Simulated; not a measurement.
# Ba2N, r2SCAN with spin-orbit coupling: a self-consistent calculation at fixed positions

Program: an electronic-structure code (development build), plane waves with its own PAW datasets. The cell is strained, with displaced atoms. It was generated, and needn't be a real material.

## Input

Lengths are in Å, energies in eV and positions fractional. Keys for the starting density, mixing and convergence are left out.

```yaml
crystal:
  lattice:
    - [2.066183, 3.539887, -0.012747]
    - [-1.994452, 3.498473, -0.002059]
    - [-2.038071, 1.136585, 7.65761]
  atoms:
    - { symbol: Ba, position: [0.209435, 0.52879, 0.786021] }
    - { symbol: Ba, position: [0.742604, 0.567272, 0.230866] }
    - { symbol: "N", position: [0.943232, 0.081425, 0.94367] }
kpoints:
  mp_grid: { grid: [5, 5, 3], shift: [0.5, 0.5, 0.5] }
magnetization:
  noncollinear: true
  spin_orbit: true
scf:
  occupations: { method: cold, width: 0.0374 }
hamiltonian:
  pseudopotentials: { kind: paw_fr }
  xc: r2scan
basis:
  ecutwfc: 500
```

## Result

- Free energy: -12287.8401 eV per cell, -4095.9467 eV per atom (its zero depends on the PAW datasets)
- Energy extrapolated to zero smearing: -12287.8401 eV per cell
- Valence electrons: 25
- k-points at the start of the run: 38
- Spin: spinor wavefunctions, with every site's spin moment under 0.01 μB

Electrons near each atom are the smooth valence density's integral over a sphere (radii in Å: Ba 1.40, N 1.02). The spheres may overlap, only waves up to 11 Å⁻¹ are summed, and the values aren't ionic charges.

| Atom | Electrons |
|---|---|
| Ba 1 | 7.44 |
| Ba 2 | 7.33 |
| N 3 | 4.59 |

Long-wave Fourier components of the smooth valence density, as its integral over the cell times exp(-iG·r), in electrons:

| h k l | d, Å | Re | Im |
|---|---|---|---|
| 0 0 1 | 7.655 | 7.52 | 1.67 |
| 0 0 2 | 3.827 | -5.86 | 3.79 |
| 1 0 0 | 3.503 | 4.69 | 1.45 |
| 1 1 0 | 3.480 | 2.07 | -0.25 |
| 0 1 1 | 3.448 | 3.50 | -0.56 |
| 1 0 -1 | 3.396 | -3.98 | -1.58 |
| 1 1 1 | 3.360 | -4.31 | 2.39 |
| 0 1 0 | 3.333 | -4.36 | 0.56 |
| 1 0 1 | 3.009 | 9.60 | 3.05 |
| 1 1 -1 | 3.006 | 9.51 | -2.39 |
| 0 1 2 | 2.983 | 9.60 | -1.91 |
| 1 0 -2 | 2.817 | 0.51 | -1.74 |
| 1 1 2 | 2.788 | 2.10 | 1.86 |
| 0 1 -1 | 2.774 | 0.46 | -1.99 |

This state isn't known to be the ground state.
